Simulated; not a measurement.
# Fe2Cr4O8, PBE: a self-consistent calculation at fixed positions

Program: an electronic-structure code (development build), plane waves with its own PAW datasets. The cell is a known structure type with other elements put in, at an estimated volume. It was generated, and needn't be a real material.

## Input

Lengths are in Å, energies in eV and positions fractional. Keys for the starting density, mixing and convergence are left out.

```yaml
crystal:
  lattice:
    - [0.0, 4.087419, 4.087419]
    - [4.087419, 0.0, 4.087419]
    - [4.087419, 4.087419, 0.0]
  atoms:
    - { symbol: Fe, position: [0.125, 0.125, 0.125] }
    - { symbol: Fe, position: [0.875, 0.875, 0.875] }
    - { symbol: Cr, position: [0.5, 0.5, 0.5] }
    - { symbol: Cr, position: [0.0, 0.5, 0.5] }
    - { symbol: Cr, position: [0.5, 0.5, 0.0] }
    - { symbol: Cr, position: [0.5, 0.0, 0.5] }
    - { symbol: O, position: [0.2666, 0.2666, 0.2666] }
    - { symbol: O, position: [0.2998, 0.7334, 0.7334] }
    - { symbol: O, position: [0.2666, 0.2666, 0.7002] }
    - { symbol: O, position: [0.7334, 0.2998, 0.7334] }
    - { symbol: O, position: [0.7002, 0.2666, 0.2666] }
    - { symbol: O, position: [0.7334, 0.7334, 0.7334] }
    - { symbol: O, position: [0.2666, 0.7002, 0.2666] }
    - { symbol: O, position: [0.7334, 0.7334, 0.2998] }
kpoints:
  mp_grid: { grid: [4, 4, 4], shift: [0.0, 0.0, 0.0] }
magnetization:
  spin_polarized: false
scf:
  occupations: { method: fermi_dirac }
  lower_state_search: "off"
hamiltonian:
  pseudopotentials: { kind: paw }
  xc: pbe
basis:
  ecutwfc: 420
```

## Result

- Free energy: -27007.9594 eV per cell, -1929.1400 eV per atom (its zero depends on the PAW datasets)
- Energy extrapolated to zero smearing: -27007.5687 eV per cell
- Valence electrons: 136
- k-points at the start of the run: 8
- Spin: not polarised

Electrons near each atom are the smooth valence density's integral over a sphere (radii in Å: Fe 1.40, Cr 1.40, O 0.95). The spheres may overlap, only waves up to 11 Å⁻¹ are summed, and the values aren't ionic charges.

| Atom | Electrons |
|---|---|
| Fe 1 | 15.77 |
| Fe 2 | 15.77 |
| Cr 3 | 14.82 |
| Cr 4 | 14.82 |
| Cr 5 | 14.82 |
| Cr 6 | 14.82 |
| O 7 | 5.79 |
| O 8 | 5.79 |
| O 9 | 5.79 |
| O 10 | 5.79 |
| O 11 | 5.79 |
| O 12 | 5.79 |
| O 13 | 5.79 |
| O 14 | 5.79 |

Long-wave Fourier components of the smooth valence density, as its integral over the cell times exp(-iG·r), in electrons:

| h k l | d, Å | Re | Im |
|---|---|---|---|
| 0 0 1 | 4.720 | -10.4 | 0.00 |
| 0 1 0 | 4.720 | -10.4 | 0.00 |
| 1 0 0 | 4.720 | -10.4 | 0.00 |
| 1 1 1 | 4.720 | 10.4 | 0.00 |
| 0 1 -1 | 2.890 | 23.8 | 0.00 |
| 1 0 -1 | 2.890 | 23.8 | 0.00 |
| 1 1 2 | 2.890 | -23.8 | 0.00 |
| 1 2 1 | 2.890 | -23.8 | 0.00 |
| 1 -1 0 | 2.890 | 23.8 | 0.00 |
| 2 1 1 | 2.890 | -23.8 | 0.00 |
| 1 1 -1 | 2.465 | 28.8 | 0.00 |
| 1 2 0 | 2.465 | -28.8 | 0.00 |
| 2 1 0 | 2.465 | -28.8 | 0.00 |
| 2 2 1 | 2.465 | -28.8 | 0.00 |

This state isn't known to be the ground state.
